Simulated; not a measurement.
# LaI, PBE: a self-consistent calculation at fixed positions

Program: an electronic-structure code (development build), plane waves with its own PAW datasets. The cell is a crystal's, with a point defect. It was generated, and needn't be a real material.

## Input

Lengths are in Å, energies in eV and positions fractional. Keys for the starting density, mixing and convergence are left out.

```yaml
crystal:
  lattice:
    - [0.01417, 3.877182, 0.040765]
    - [3.913514, 0.01417, 0.008093]
    - [1.949429, 1.873074, -6.958549]
  atoms:
    - { symbol: La, position: [0.086913, 0.96959, 0.012563] }
    - { symbol: I, position: [0.315213, 0.435476, 0.292791] }
kpoints:
  mp_grid: { grid: [5, 5, 3], shift: [0.5, 0.0, 0.5] }
magnetization:
  spin_polarized: false
scf:
  occupations: { method: fermi_dirac }
  lower_state_search: "off"
hamiltonian:
  pseudopotentials: { kind: paw }
  xc: pbe
basis:
  ecutwfc: 420
```

## Result

- Free energy: -13763.6273 eV per cell, -6881.8137 eV per atom (its zero depends on the PAW datasets)
- Energy extrapolated to zero smearing: -13763.5659 eV per cell
- Valence electrons: 28
- k-points at the start of the run: 38
- Spin: not polarised

Electrons near each atom are the smooth valence density's integral over a sphere (radii in Å: La 1.40, I 1.40). The spheres may overlap, only waves up to 11 Å⁻¹ are summed, and the values aren't ionic charges.

| Atom | Electrons |
|---|---|
| La 1 | 8.24 |
| I 2 | 15.17 |

Long-wave Fourier components of the smooth valence density, as its integral over the cell times exp(-iG·r), in electrons:

| h k l | d, Å | Re | Im |
|---|---|---|---|
| 0 0 1 | 6.982 | 4.73 | -15.4 |
| 0 1 0 | 3.772 | -5.73 | -3.58 |
| 0 1 1 | 3.764 | 3.76 | 12.4 |
| 1 0 0 | 3.756 | -0.16 | -13.7 |
| 1 0 1 | 3.715 | -5.06 | 4.24 |
| 0 0 2 | 3.491 | -4.63 | 4.97 |
| 1 0 -1 | 3.010 | 13.7 | -3.22 |
| 0 1 -1 | 3.001 | 10.2 | -6.79 |
| 0 1 2 | 2.990 | 14.1 | -1.24 |
| 1 0 2 | 2.949 | 11.0 | 3.28 |
| 1 1 1 | 2.764 | 12.1 | -3.95 |
| 1 -1 0 | 2.744 | 9.19 | 4.15 |
| 1 1 0 | 2.586 | 2.84 | 7.73 |
| 1 -1 -1 | 2.564 | -5.11 | 2.71 |

This state isn't known to be the ground state.
